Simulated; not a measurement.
# Pb4Br8, PBE: a self-consistent calculation at fixed positions

Program: an electronic-structure code (development build), plane waves with its own PAW datasets. The cell is strained, with displaced atoms. It was generated, and needn't be a real material.

## Input

Lengths are in Å, energies in eV and positions fractional. Keys for the starting density, mixing and convergence are left out.

```yaml
crystal:
  lattice:
    - [9.205086, -0.100081, 0.248739]
    - [-0.085301, 8.065511, 0.168361]
    - [0.125263, 0.099477, 4.822833]
  atoms:
    - { symbol: Pb, position: [0.08448, 0.276724, 0.233618] }
    - { symbol: Pb, position: [0.91549, 0.716962, 0.740752] }
    - { symbol: Pb, position: [0.586486, 0.229351, 0.740254] }
    - { symbol: Pb, position: [0.412647, 0.769695, 0.249346] }
    - { symbol: Br, position: [0.075907, 0.866971, 0.264273] }
    - { symbol: Br, position: [0.926405, 0.134203, 0.742587] }
    - { symbol: Br, position: [0.557822, 0.647277, 0.709133] }
    - { symbol: Br, position: [0.41599, 0.356994, 0.249543] }
    - { symbol: Br, position: [0.84154, 0.487258, 0.213162] }
    - { symbol: Br, position: [0.169197, 0.519952, 0.741732] }
    - { symbol: Br, position: [0.332293, 0.031078, 0.74527] }
    - { symbol: Br, position: [0.668378, 0.975042, 0.240567] }
kpoints:
  mp_grid: { grid: [2, 3, 4], shift: [0.5, 0.5, 0.5] }
magnetization:
  spin_polarized: false
scf:
  occupations: { method: fermi_dirac, width: 0.1072 }
  lower_state_search: "off"
hamiltonian:
  pseudopotentials: { kind: paw }
  xc: pbe
basis:
  ecutwfc: 420
```

## Result

- Free energy: -69901.2625 eV per cell, -5825.1052 eV per atom (its zero depends on the PAW datasets)
- Energy extrapolated to zero smearing: -69901.2625 eV per cell
- Valence electrons: 112
- k-points at the start of the run: 12
- Spin: not polarised

Electrons near each atom are the smooth valence density's integral over a sphere (radii in Å: Pb 1.40, Br 1.40). The spheres may overlap, only waves up to 11 Å⁻¹ are summed, and the values aren't ionic charges.

| Atom | Electrons |
|---|---|
| Pb 1 | 11.80 |
| Pb 2 | 11.80 |
| Pb 3 | 11.78 |
| Pb 4 | 11.80 |
| Br 5 | 6.08 |
| Br 6 | 6.07 |
| Br 7 | 6.09 |
| Br 8 | 6.07 |
| Br 9 | 6.09 |
| Br 10 | 6.07 |
| Br 11 | 6.07 |
| Br 12 | 6.06 |

Long-wave Fourier components of the smooth valence density, as the integral over the cell of the density times exp(-iG·r), in electrons:

| h k l | d, Å | Re | Im |
|---|---|---|---|
| 1 0 0 | 9.194 | 0.39 | -1.32 |
| 0 1 0 | 8.059 | -0.89 | 0.04 |
| 1 -1 0 | 6.131 | -4.17 | 0.84 |
| 1 1 0 | 5.992 | -4.82 | 0.23 |
| 0 0 1 | 4.814 | -1.02 | 0.00 |
| 2 0 0 | 4.597 | 21.6 | 1.31 |
| 1 0 1 | 4.362 | -10.7 | -0.37 |
| 0 1 1 | 4.212 | 0.07 | -2.30 |
| 1 0 -1 | 4.174 | 14.0 | 0.30 |
| 0 1 -1 | 4.058 | -1.11 | -1.68 |
| 2 -1 0 | 4.033 | 19.4 | -1.96 |
| 0 2 0 | 4.029 | -22.4 | -1.43 |
| 2 1 0 | 3.954 | -21.0 | -0.68 |
| 1 1 1 | 3.881 | -22.3 | -1.13 |

This state isn't known to be the ground state.
